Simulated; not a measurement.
# Ba2ReN6Mg, PBE +U: a self-consistent calculation at fixed positions

Program: an electronic-structure code (development build), plane waves with its own PAW datasets. The cell is a known structure type with other elements put in, at an estimated volume. It was generated, and needn't be a real material.

## Input

Lengths are in Å, energies in eV and positions fractional. Keys for the starting density, mixing and convergence are left out.

```yaml
crystal:
  lattice:
    - [0.0, 4.033489, 4.033489]
    - [4.033489, 0.0, 4.033489]
    - [4.033489, 4.033489, 0.0]
  atoms:
    - { symbol: Ba, position: [0.25, 0.25, 0.25], spin: 0.0 }
    - { symbol: Ba, position: [0.75, 0.75, 0.75], spin: 0.0 }
    - { symbol: Re, position: [0.0, 0.0, 0.0], spin: 2.0 }
    - { symbol: "N", position: [0.7575, 0.2425, 0.2425], spin: 0.0 }
    - { symbol: "N", position: [0.2425, 0.7575, 0.2425], spin: 0.0 }
    - { symbol: "N", position: [0.2425, 0.7575, 0.7575], spin: 0.0 }
    - { symbol: "N", position: [0.7575, 0.2425, 0.7575], spin: 0.0 }
    - { symbol: "N", position: [0.2425, 0.2425, 0.7575], spin: 0.0 }
    - { symbol: "N", position: [0.7575, 0.7575, 0.2425], spin: 0.0 }
    - { symbol: Mg, position: [0.5, 0.5, 0.5], spin: 0.0 }
kpoints:
  mp_grid: { grid: [4, 4, 4], shift: [0.0, 0.0, 0.0] }
magnetization:
  spin_polarized: true
scf:
  occupations: { method: fermi_dirac, width: 0.0664 }
hamiltonian:
  pseudopotentials: { kind: paw }
  xc: pbe
  hubbard:
    projectors: all-electron-ortho-atomic
    sites:
      - { species: Re, l: d, u_eff: 1.64 }
      - { species: "N", l: p, u_eff: 0.0 }
    v: [{ species: [Re, "N"], l: [d, p], v: 1.59, r_cut: 2.347 }]
basis:
  ecutwfc: 420
```

## Result

- Free energy: -26994.8670 eV per cell, -2699.4867 eV per atom (its zero depends on the PAW datasets)
- Energy extrapolated to zero smearing: -26994.8121 eV per cell
- Valence electrons: 75
- k-points at the start of the run: 8
- Spin: collinear
- Total spin moment of the cell: about -4.0 μB

Electrons near each atom are the smooth valence density's integral over a sphere (radii in Å: Ba 1.40, Re 1.40, N 1.02, Mg 1.40). The spheres may overlap, only waves up to 11 Å⁻¹ are summed, and the values aren't ionic charges. The spin moments are the program's own, from other spheres that don't overlap.

| Atom | Electrons | Spin moment, μB |
|---|---|---|
| Ba 1 | 7.47 | -0.03 |
| Ba 2 | 7.47 | -0.03 |
| Re 3 | 14.69 | 0.12 |
| N 4 | 4.77 | -0.54 |
| N 5 | 4.77 | -0.54 |
| N 6 | 4.77 | -0.54 |
| N 7 | 4.77 | -0.54 |
| N 8 | 4.77 | -0.54 |
| N 9 | 4.77 | -0.54 |
| Mg 10 | 9.96 | 0.00 |

Long-wave Fourier components of the smooth valence density, as its integral over the cell times exp(-iG·r), in electrons:

| h k l | d, Å | Re | Im |
|---|---|---|---|
| 0 0 1 | 4.657 | 4.02 | 0.00 |
| 0 1 0 | 4.657 | 4.02 | 0.00 |
| 1 0 0 | 4.657 | 4.02 | 0.00 |
| 1 1 1 | 4.657 | 4.02 | 0.00 |
| 0 1 1 | 4.034 | 15.9 | 0.00 |
| 1 0 1 | 4.034 | 15.9 | 0.00 |
| 1 1 0 | 4.034 | 15.9 | 0.00 |
| 0 1 -1 | 2.852 | 14.4 | 0.00 |
| 1 0 -1 | 2.852 | 14.4 | 0.00 |
| 1 1 2 | 2.852 | 14.4 | 0.00 |
| 1 2 1 | 2.852 | 14.4 | 0.00 |
| 1 -1 0 | 2.852 | 14.4 | 0.00 |
| 2 1 1 | 2.852 | 14.4 | 0.00 |
| 0 1 2 | 2.432 | -0.49 | 0.00 |

This state isn't known to be the ground state.
